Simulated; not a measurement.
# S12Pd2Ta4, a composed functional: a self-consistent calculation at fixed positions

Program: an electronic-structure code (development build), plane waves with its own PAW datasets. The cell is disordered. It was generated, and needn't be a real material.

## Input

Lengths are in Å, energies in eV and positions fractional. Keys for the starting density, mixing and convergence are left out.

```yaml
crystal:
  lattice:
    - [7.445382, -0.355593, 0.311941]
    - [-1.828967, 7.055277, -0.62835]
    - [0.395723, 0.44826, 7.21975]
  atoms:
    - { symbol: S, position: [0.420476, 0.893532, 0.938921] }
    - { symbol: S, position: [0.968668, 0.527431, 0.072548] }
    - { symbol: S, position: [0.305838, 0.537896, 0.908418] }
    - { symbol: S, position: [0.958786, 0.5371, 0.53335] }
    - { symbol: Pd, position: [0.724839, 0.804262, 0.043046] }
    - { symbol: Pd, position: [0.558834, 0.256379, 0.070011] }
    - { symbol: S, position: [0.2046, 0.39311, 0.604437] }
    - { symbol: S, position: [0.087606, 0.048557, 0.522141] }
    - { symbol: S, position: [0.81876, 0.279008, 0.310795] }
    - { symbol: S, position: [0.238397, 0.270075, 0.269701] }
    - { symbol: Ta, position: [0.727181, 0.14006, 0.688143] }
    - { symbol: Ta, position: [0.569778, 0.553356, 0.397018] }
    - { symbol: Ta, position: [0.098188, 0.127117, 0.916326] }
    - { symbol: Ta, position: [0.418126, 0.938494, 0.372856] }
    - { symbol: S, position: [0.835822, 0.790176, 0.678031] }
    - { symbol: S, position: [0.958103, 0.784396, 0.30469] }
    - { symbol: S, position: [0.607926, 0.483579, 0.778801] }
    - { symbol: S, position: [0.176325, 0.796288, 0.711899] }
kpoints:
  mp_grid: { grid: [3, 3, 3], shift: [0.0, 0.0, 0.0] }
magnetization:
  spin_polarized: false
scf:
  occupations: { method: fermi_dirac }
  lower_state_search: "off"
hamiltonian:
  pseudopotentials: { kind: paw }
  xc: { exchange: { pbe: 0.79, rpbe: 0.21 }, correlation: pbe }
basis:
  ecutwfc: 420
```

## Result

- Free energy: -64506.1716 eV per cell, -3583.6762 eV per atom (its zero depends on the PAW datasets)
- Energy extrapolated to zero smearing: -64505.8835 eV per cell
- Valence electrons: 160
- k-points at the start of the run: 14
- Spin: not polarised

Electrons near each atom are the smooth valence density's integral over a sphere (radii in Å: S 1.32, Pd 1.40, Ta 1.40). The spheres may overlap, only waves up to 11 Å⁻¹ are summed, and the values aren't ionic charges.

| Atom | Electrons |
|---|---|
| S 1 | 5.14 |
| S 2 | 5.05 |
| S 3 | 5.09 |
| S 4 | 5.22 |
| Pd 5 | 16.99 |
| Pd 6 | 17.07 |
| S 7 | 5.19 |
| S 8 | 5.31 |
| S 9 | 5.11 |
| S 10 | 5.17 |
| Ta 11 | 10.61 |
| Ta 12 | 10.60 |
| Ta 13 | 10.60 |
| Ta 14 | 10.58 |
| S 15 | 5.28 |
| S 16 | 5.17 |
| S 17 | 5.18 |
| S 18 | 5.19 |

Long-wave Fourier components of the smooth valence density, as its integral over the cell times exp(-iG·r), in electrons:

| h k l | d, Å | Re | Im |
|---|---|---|---|
| 0 0 1 | 7.212 | 12.3 | -2.95 |
| 1 0 0 | 7.093 | -12.4 | 17.5 |
| 0 1 0 | 6.980 | 6.60 | -3.69 |
| 1 -1 0 | 5.933 | 10.4 | -7.62 |
| 1 0 1 | 5.288 | -5.25 | 22.9 |
| 0 1 -1 | 5.047 | 4.82 | -7.89 |
| 0 1 1 | 4.985 | 6.76 | 0.02 |
| 1 0 -1 | 4.854 | -12.1 | -3.84 |
| 1 -1 1 | 4.778 | -1.32 | -1.21 |
| 1 -1 -1 | 4.408 | 19.7 | -0.14 |
| 1 1 0 | 4.369 | -4.71 | 2.44 |
| 1 1 1 | 3.813 | -13.3 | 23.9 |
| 1 1 -1 | 3.664 | -5.28 | 0.11 |
| 2 -1 0 | 3.626 | 10.4 | 10.0 |

This state isn't known to be the ground state.
